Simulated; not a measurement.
# BPu, PBE: a self-consistent calculation at fixed positions

Program: an electronic-structure code (development build), plane waves with its own PAW datasets. The cell matches entry 2310097 of the Crystallography Open Database, at 1.040 times its volume per atom.

## Input

Lengths are in Å, energies in eV and positions fractional. Keys for the starting density, mixing and convergence are left out.

```yaml
crystal:
  lattice:
    - [0.0, 2.492162, 2.492162]
    - [2.492162, 0.0, 2.492162]
    - [2.492162, 2.492162, 0.0]
  atoms:
    - { symbol: B, position: [0.5, 0.5, 0.5] }
    - { symbol: Pu, position: [0.0, 0.0, 0.0] }
kpoints:
  mp_grid: { grid: [6, 6, 6], shift: [0.0, 0.0, 0.0] }
magnetization:
  spin_polarized: false
scf:
  occupations: { method: fermi_dirac }
  lower_state_search: "off"
hamiltonian:
  pseudopotentials: { kind: paw }
  xc: pbe
basis:
  ecutwfc: 420
```

## Result

- Free energy: -15225.6614 eV per cell, -7612.8307 eV per atom (its zero depends on the PAW datasets)
- Energy extrapolated to zero smearing: -15225.5008 eV per cell
- Valence electrons: 19
- k-points at the start of the run: 16
- Spin: not polarised

Electrons near each atom are the smooth valence density's integral over a sphere (radii in Å: B 1.15, Pu 1.40). The spheres may overlap, only waves up to 11 Å⁻¹ are summed, and the values aren't ionic charges.

| Atom | Electrons |
|---|---|
| B 1 | 2.93 |
| Pu 2 | 13.45 |

Long-wave Fourier components of the smooth valence density, as the integral over the cell of the density times exp(-iG·r), in electrons:

| h k l | d, Å | Re | Im |
|---|---|---|---|
| 0 0 1 | 2.878 | 5.57 | 0.00 |
| 0 1 0 | 2.878 | 5.57 | 0.00 |
| 1 0 0 | 2.878 | 5.57 | 0.00 |
| 1 1 1 | 2.878 | 5.57 | 0.00 |
| 0 1 1 | 2.492 | 6.42 | 0.00 |
| 1 0 1 | 2.492 | 6.42 | 0.00 |
| 1 1 0 | 2.492 | 6.42 | 0.00 |
| 0 1 -1 | 1.762 | 2.48 | 0.00 |
| 1 0 -1 | 1.762 | 2.48 | 0.00 |
| 1 1 2 | 1.762 | 2.48 | 0.00 |
| 1 2 1 | 1.762 | 2.48 | 0.00 |
| 1 -1 0 | 1.762 | 2.48 | 0.00 |
| 2 1 1 | 1.762 | 2.48 | 0.00 |
| 0 1 2 | 1.503 | 1.04 | 0.00 |

This state isn't known to be the ground state.
